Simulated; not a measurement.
# La2Si4Al2, r2SCAN: a self-consistent calculation at fixed positions

Program: an electronic-structure code (development build), plane waves with its own PAW datasets. The cell is strained, with displaced atoms. It was generated, and needn't be a real material.

## Input

Lengths are in Å, energies in eV and positions fractional. Keys for the starting density, mixing and convergence are left out.

```yaml
crystal:
  lattice:
    - [2.085204, 3.669321, 0.207206]
    - [-1.990718, 3.614769, 0.104645]
    - [0.27955, 0.490753, 11.626757]
  atoms:
    - { symbol: La, position: [0.01372, 0.934809, 0.186735] }
    - { symbol: La, position: [0.006019, 0.032294, 0.810311] }
    - { symbol: Si, position: [0.348202, 0.29616, 0.996505] }
    - { symbol: Si, position: [0.661243, 0.702026, 0.011122] }
    - { symbol: Si, position: [0.332709, 0.345667, 0.350868] }
    - { symbol: Si, position: [0.708758, 0.641654, 0.645103] }
    - { symbol: Al, position: [0.323795, 0.329292, 0.589284] }
    - { symbol: Al, position: [0.68399, 0.632767, 0.421771] }
kpoints:
  mp_grid: { grid: [5, 5, 2], shift: [0.0, 0.0, 0.0] }
magnetization:
  spin_polarized: false
scf:
  occupations: { method: gaussian, width: 0.1114 }
  lower_state_search: "off"
hamiltonian:
  pseudopotentials: { kind: paw }
  xc: r2scan
basis:
  ecutwfc: 500
```

## Result

- Free energy: -16169.3989 eV per cell, -2021.1749 eV per atom (its zero depends on the PAW datasets)
- Energy extrapolated to zero smearing: -16169.3852 eV per cell
- Valence electrons: 44
- k-points at the start of the run: 26
- Spin: not polarised

Electrons near each atom are the smooth valence density's integral over a sphere (radii in Å: La 1.40, Si 1.40, Al 1.40). The spheres may overlap, only waves up to 11 Å⁻¹ are summed, and the values aren't ionic charges.

| Atom | Electrons |
|---|---|
| La 1 | 8.29 |
| La 2 | 8.25 |
| Si 3 | 3.63 |
| Si 4 | 3.64 |
| Si 5 | 3.50 |
| Si 6 | 3.60 |
| Al 7 | 2.20 |
| Al 8 | 2.11 |

Long-wave Fourier components of the smooth valence density, as the integral over the cell of the density times exp(-iG·r), in electrons:

| h k l | d, Å | Re | Im |
|---|---|---|---|
| 0 0 1 | 11.585 | 5.96 | 0.00 |
| 0 0 2 | 5.793 | -5.46 | -0.67 |
| 0 0 3 | 3.862 | -3.17 | -0.44 |
| 1 1 0 | 3.631 | 5.24 | 0.58 |
| 1 0 0 | 3.587 | 6.45 | -0.40 |
| 1 1 1 | 3.551 | 7.57 | 0.15 |
| 0 1 0 | 3.517 | 5.72 | 0.82 |
| 1 0 1 | 3.510 | 1.58 | 0.01 |
| 1 1 -1 | 3.385 | -0.67 | 0.34 |
| 0 1 -1 | 3.365 | 2.93 | 0.15 |
| 0 1 1 | 3.365 | 5.95 | 0.74 |
| 1 0 -1 | 3.349 | 4.71 | -0.70 |
| 1 1 2 | 3.200 | -7.44 | 0.01 |
| 1 0 2 | 3.170 | -6.13 | 0.20 |

This state isn't known to be the ground state.
